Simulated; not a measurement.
# F6Rh2, BLYP with spin-orbit coupling: a self-consistent calculation at fixed positions

Program: an electronic-structure code (development build), plane waves with its own PAW datasets. The cell matches entry 2310599 of the Crystallography Open Database, at 1.004 times its volume per atom.

## Input

Lengths are in Å, energies in eV and positions fractional. Keys for the starting density, mixing and convergence are left out.

```yaml
crystal:
  lattice:
    - [2.23207, -1.596829, -4.036924]
    - [0.0, 2.74444, -4.036924]
    - [3.10575, 1.596829, 4.036924]
  atoms:
    - { symbol: F, position: [0.917, 0.583, 0.75] }
    - { symbol: F, position: [0.25, 0.917, 0.75] }
    - { symbol: F, position: [0.583, 0.25, 0.75] }
    - { symbol: F, position: [0.083, 0.417, 0.25] }
    - { symbol: F, position: [0.75, 0.083, 0.25] }
    - { symbol: F, position: [0.417, 0.75, 0.25] }
    - { symbol: Rh, position: [0.0, 0.0, 0.0], spin: 1, spin_axis: [0.58184, 0.29915, 0.75629] }
    - { symbol: Rh, position: [0.5, 0.5, 0.5], spin: 1, spin_axis: [0.58184, 0.29915, 0.75629] }
kpoints:
  mp_grid: { grid: [5, 5, 4], shift: [0.0, 0.0, 0.5] }
magnetization:
  noncollinear: true
  spin_orbit: true
scf:
  occupations: { method: cold, width: 0.2401 }
hamiltonian:
  pseudopotentials: { kind: paw_fr }
  xc: blyp
basis:
  ecutwfc: 420
```

## Result

- Free energy: -17699.1217 eV per cell, -2212.3902 eV per atom (its zero depends on the PAW datasets)
- Energy extrapolated to zero smearing: -17699.1217 eV per cell
- Valence electrons: 76
- k-points at the start of the run: 50
- Spin: spinor wavefunctions, with every site's spin moment under 0.01 μB

Electrons near each atom are the smooth valence density's integral over a sphere (radii in Å: F 0.96, Rh 1.40). The spheres may overlap, only waves up to 11 Å⁻¹ are summed, and the values aren't ionic charges.

| Atom | Electrons |
|---|---|
| F 1 | 6.72 |
| F 2 | 6.72 |
| F 3 | 6.72 |
| F 4 | 6.72 |
| F 5 | 6.72 |
| F 6 | 6.72 |
| Rh 7 | 16.55 |
| Rh 8 | 16.55 |

Long-wave Fourier components of the smooth valence density, as its integral over the cell times exp(-iG·r), in electrons:

| h k l | d, Å | Re | Im |
|---|---|---|---|
| 1 0 -1 | 3.590 | 23.6 | 0.00 |
| 1 1 0 | 3.590 | 23.6 | 0.00 |
| 0 1 -1 | 3.590 | 23.6 | 0.00 |
| 1 0 1 | 2.649 | 18.9 | 0.00 |
| 1 1 -2 | 2.649 | 18.9 | 0.00 |
| 0 1 1 | 2.649 | 18.9 | 0.00 |
| 2 1 -1 | 2.441 | 3.14 | 0.00 |
| 1 -1 0 | 2.441 | 3.14 | 0.00 |
| 1 2 -1 | 2.441 | 3.14 | 0.00 |
| 0 0 2 | 2.267 | -10.8 | 0.00 |
| 2 1 0 | 2.149 | -22.1 | 0.00 |
| 1 -1 1 | 2.149 | 22.1 | 0.00 |
| 2 1 -2 | 2.149 | 22.1 | 0.00 |
| 1 -1 -1 | 2.149 | -22.1 | 0.00 |

This state isn't known to be the ground state.
